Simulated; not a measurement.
# Ti2BLi4, a composed functional: a self-consistent calculation at fixed positions

Program: an electronic-structure code (development build), plane waves with its own PAW datasets. The cell is a known structure type with other elements put in, then strained and with its atoms displaced. It was generated, and needn't be a real material.

## Input

Lengths are in Å, energies in eV and positions fractional. Keys for the starting density, mixing and convergence are left out.

```yaml
crystal:
  lattice:
    - [4.391855, 0.018205, 0.099386]
    - [-2.180161, 3.783073, -0.007908]
    - [-2.054603, 1.321013, 6.106854]
  atoms:
    - { symbol: Ti, position: [0.380802, 0.563743, 0.223428] }
    - { symbol: Ti, position: [0.284162, 0.745105, 0.806531] }
    - { symbol: B, position: [0.116573, 0.873677, 0.381782] }
    - { symbol: Li, position: [0.847549, 0.175081, 0.513128] }
    - { symbol: Li, position: [0.726386, 0.333308, 0.084601] }
    - { symbol: Li, position: [0.022725, 0.012574, 0.010789] }
    - { symbol: Li, position: [0.540771, 0.468471, 0.61581] }
kpoints:
  mp_grid: { grid: [5, 5, 3], shift: [0.5, 0.5, 0.0] }
magnetization:
  spin_polarized: false
scf:
  occupations: { method: gaussian, width: 0.0134 }
  lower_state_search: "off"
hamiltonian:
  pseudopotentials: { kind: paw }
  xc: { exchange: { rpbe: 0.84, b88: 0.16 }, correlation: lyp }
basis:
  ecutwfc: 420
```

## Result

- Free energy: -5985.0167 eV per cell, -855.0024 eV per atom (its zero depends on the PAW datasets)
- Energy extrapolated to zero smearing: -5985.0163 eV per cell
- Valence electrons: 39
- k-points at the start of the run: 38
- Spin: not polarised

Electrons near each atom are the smooth valence density's integral over a sphere (radii in Å: Ti 1.40, B 1.15, Li 1.40). The spheres may overlap, only waves up to 11 Å⁻¹ are summed, and the values aren't ionic charges.

| Atom | Electrons |
|---|---|
| Ti 1 | 10.81 |
| Ti 2 | 10.72 |
| B 3 | 2.39 |
| Li 4 | 2.79 |
| Li 5 | 2.94 |
| Li 6 | 3.09 |
| Li 7 | 2.87 |

Long-wave Fourier components of the smooth valence density, as its integral over the cell times exp(-iG·r), in electrons:

| h k l | d, Å | Re | Im |
|---|---|---|---|
| 0 0 1 | 6.137 | 3.89 | -1.80 |
| 1 0 0 | 3.769 | -5.56 | -11.4 |
| 0 1 0 | 3.698 | -6.75 | 8.75 |
| 1 -1 -1 | 3.688 | -6.21 | 10.2 |
| 1 -1 0 | 3.536 | -3.13 | 7.24 |
| 0 1 1 | 3.533 | -4.68 | 8.38 |
| 1 0 -1 | 3.461 | -2.10 | -5.61 |
| 0 0 2 | 3.068 | -7.21 | -0.24 |
| 1 0 1 | 3.010 | 1.25 | -1.18 |
| 0 1 -1 | 2.896 | 3.34 | -2.19 |
| 1 -1 -2 | 2.885 | 2.11 | -0.84 |
| 1 -1 1 | 2.677 | 1.91 | -6.76 |
| 0 1 2 | 2.670 | 1.64 | -5.08 |
| 1 0 -2 | 2.585 | 2.49 | 7.93 |

This state isn't known to be the ground state.
